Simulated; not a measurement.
# Ga4ErV2, PBE: a self-consistent calculation at fixed positions

Program: an electronic-structure code (development build), plane waves with its own PAW datasets. The cell matches entry 1524857 of the Crystallography Open Database, at 1.032 times its volume per atom.

## Input

Lengths are in Å, energies in eV and positions fractional. Keys for the starting density, mixing and convergence are left out.

```yaml
crystal:
  lattice:
    - [0.0, 0.0, 5.2932]
    - [3.327833, -3.327833, 2.6466]
    - [3.327833, 3.327833, -2.6466]
  atoms:
    - { symbol: Ga, position: [0.302, 0.0, 0.604] }
    - { symbol: Ga, position: [0.302, 0.396, 0.0] }
    - { symbol: Ga, position: [0.698, 1.0, 0.396] }
    - { symbol: Ga, position: [0.698, 0.604, 0.0] }
    - { symbol: Er, position: [0.0, 0.0, 0.0] }
    - { symbol: V, position: [0.75, 0.5, 0.5] }
    - { symbol: V, position: [0.25, 0.5, 0.5] }
kpoints:
  mp_grid: { grid: [4, 4, 4], shift: [0.0, 0.0, 0.0] }
magnetization:
  spin_polarized: false
scf:
  occupations: { method: fermi_dirac }
  lower_state_search: "off"
hamiltonian:
  pseudopotentials: { kind: paw }
  xc: pbe
basis:
  ecutwfc: 420
```

## Result

- Free energy: -33045.5310 eV per cell, -4720.7901 eV per atom (its zero depends on the PAW datasets)
- Energy extrapolated to zero smearing: -33045.1849 eV per cell
- Valence electrons: 100
- k-points at the start of the run: 13
- Spin: not polarised

Electrons near each atom are the smooth valence density's integral over a sphere (radii in Å: Ga 1.40, Er 1.40, V 1.40). The spheres may overlap, only waves up to 11 Å⁻¹ are summed, and the values aren't ionic charges.

| Atom | Electrons |
|---|---|
| Ga 1 | 12.27 |
| Ga 2 | 12.27 |
| Ga 3 | 12.27 |
| Ga 4 | 12.27 |
| Er 5 | 20.08 |
| V 6 | 12.13 |
| V 7 | 12.13 |

Long-wave Fourier components of the smooth valence density, as its integral over the cell times exp(-iG·r), in electrons:

| h k l | d, Å | Re | Im |
|---|---|---|---|
| 0 0 1 | 4.706 | 1.27 | 0.00 |
| 0 1 0 | 4.706 | 1.27 | 0.00 |
| 1 0 0 | 4.143 | 3.79 | 0.00 |
| 1 0 -1 | 4.143 | 3.79 | 0.00 |
| 1 1 0 | 4.143 | 3.79 | 0.00 |
| 1 1 -1 | 4.143 | 3.79 | 0.00 |
| 0 1 1 | 3.328 | 2.89 | 0.00 |
| 0 1 -1 | 3.328 | 2.89 | 0.00 |
| 2 1 -1 | 2.647 | 32.3 | 0.00 |
| 1 0 1 | 2.594 | 21.5 | 0.00 |
| 1 0 -2 | 2.594 | 21.5 | 0.00 |
| 1 1 1 | 2.594 | 21.5 | 0.00 |
| 1 1 -2 | 2.594 | 21.5 | 0.00 |
| 1 2 0 | 2.594 | 21.5 | 0.00 |

This state isn't known to be the ground state.
